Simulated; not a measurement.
# Cd4P6Br2, r2SCAN: a self-consistent calculation at fixed positions

Program: an electronic-structure code (development build), plane waves with its own PAW datasets. The cell is disordered. It was generated, and needn't be a real material.

## Input

Lengths are in Å, energies in eV and positions fractional. Keys for the starting density, mixing and convergence are left out.

```yaml
crystal:
  lattice:
    - [6.839009, 0.948487, 0.198679]
    - [0.601758, 6.502186, -1.147156]
    - [0.333693, 0.225969, 6.677397]
  atoms:
    - { symbol: Cd, position: [0.669472, 0.182454, 0.754629] }
    - { symbol: Cd, position: [0.349329, 0.988717, 0.529693] }
    - { symbol: Cd, position: [0.704042, 0.609347, 0.590997] }
    - { symbol: Cd, position: [0.037122, 0.808096, 0.792504] }
    - { symbol: P, position: [0.039316, 0.282351, 0.357929] }
    - { symbol: P, position: [0.661085, 0.808406, 0.03864] }
    - { symbol: P, position: [0.318766, 0.312899, 0.060712] }
    - { symbol: P, position: [0.974941, 0.816622, 0.356817] }
    - { symbol: P, position: [0.260197, 0.93264, 0.113365] }
    - { symbol: P, position: [0.655962, 0.19939, 0.243266] }
    - { symbol: Br, position: [0.319163, 0.527382, 0.443302] }
    - { symbol: Br, position: [0.040601, 0.349094, 0.784968] }
kpoints:
  mp_grid: { grid: [3, 3, 3], shift: [0.0, 0.0, 0.0] }
magnetization:
  spin_polarized: false
scf:
  occupations: { method: cold, width: 0.0187 }
  lower_state_search: "off"
hamiltonian:
  pseudopotentials: { kind: paw }
  xc: r2scan
basis:
  ecutwfc: 500
```

## Result

- Free energy: -43205.8032 eV per cell, -3600.4836 eV per atom (its zero depends on the PAW datasets)
- Energy extrapolated to zero smearing: -43205.8032 eV per cell
- Valence electrons: 124
- k-points at the start of the run: 14
- Spin: not polarised

Electrons near each atom are the smooth valence density's integral over a sphere (radii in Å: Cd 1.40, P 1.39, Br 1.40). The spheres may overlap, only waves up to 11 Å⁻¹ are summed, and the values aren't ionic charges.

| Atom | Electrons |
|---|---|
| Cd 1 | 18.54 |
| Cd 2 | 18.56 |
| Cd 3 | 18.56 |
| Cd 4 | 18.58 |
| P 5 | 4.03 |
| P 6 | 3.99 |
| P 7 | 4.05 |
| P 8 | 3.95 |
| P 9 | 4.09 |
| P 10 | 3.98 |
| Br 11 | 6.07 |
| Br 12 | 6.08 |

Long-wave Fourier components of the smooth valence density, as its integral over the cell times exp(-iG·r), in electrons:

| h k l | d, Å | Re | Im |
|---|---|---|---|
| 1 0 0 | 6.693 | -2.19 | 6.43 |
| 0 0 1 | 6.583 | -26.0 | 37.0 |
| 0 1 0 | 6.387 | 14.5 | 7.12 |
| 1 1 0 | 5.278 | 0.07 | 0.10 |
| 0 1 -1 | 4.995 | 6.51 | -11.3 |
| 1 0 1 | 4.993 | -4.14 | 7.49 |
| 1 0 -1 | 4.442 | 30.3 | -5.26 |
| 0 1 1 | 4.261 | -2.63 | -2.12 |
| 1 1 -1 | 4.197 | 19.3 | 16.4 |
| 1 -1 0 | 4.161 | -9.11 | -30.6 |
| 1 1 1 | 4.043 | -0.12 | 33.1 |
| 1 -1 1 | 3.833 | 18.7 | 2.57 |
| 2 0 0 | 3.346 | -11.9 | -14.2 |
| 2 1 0 | 3.298 | 2.02 | 17.8 |

This state isn't known to be the ground state.
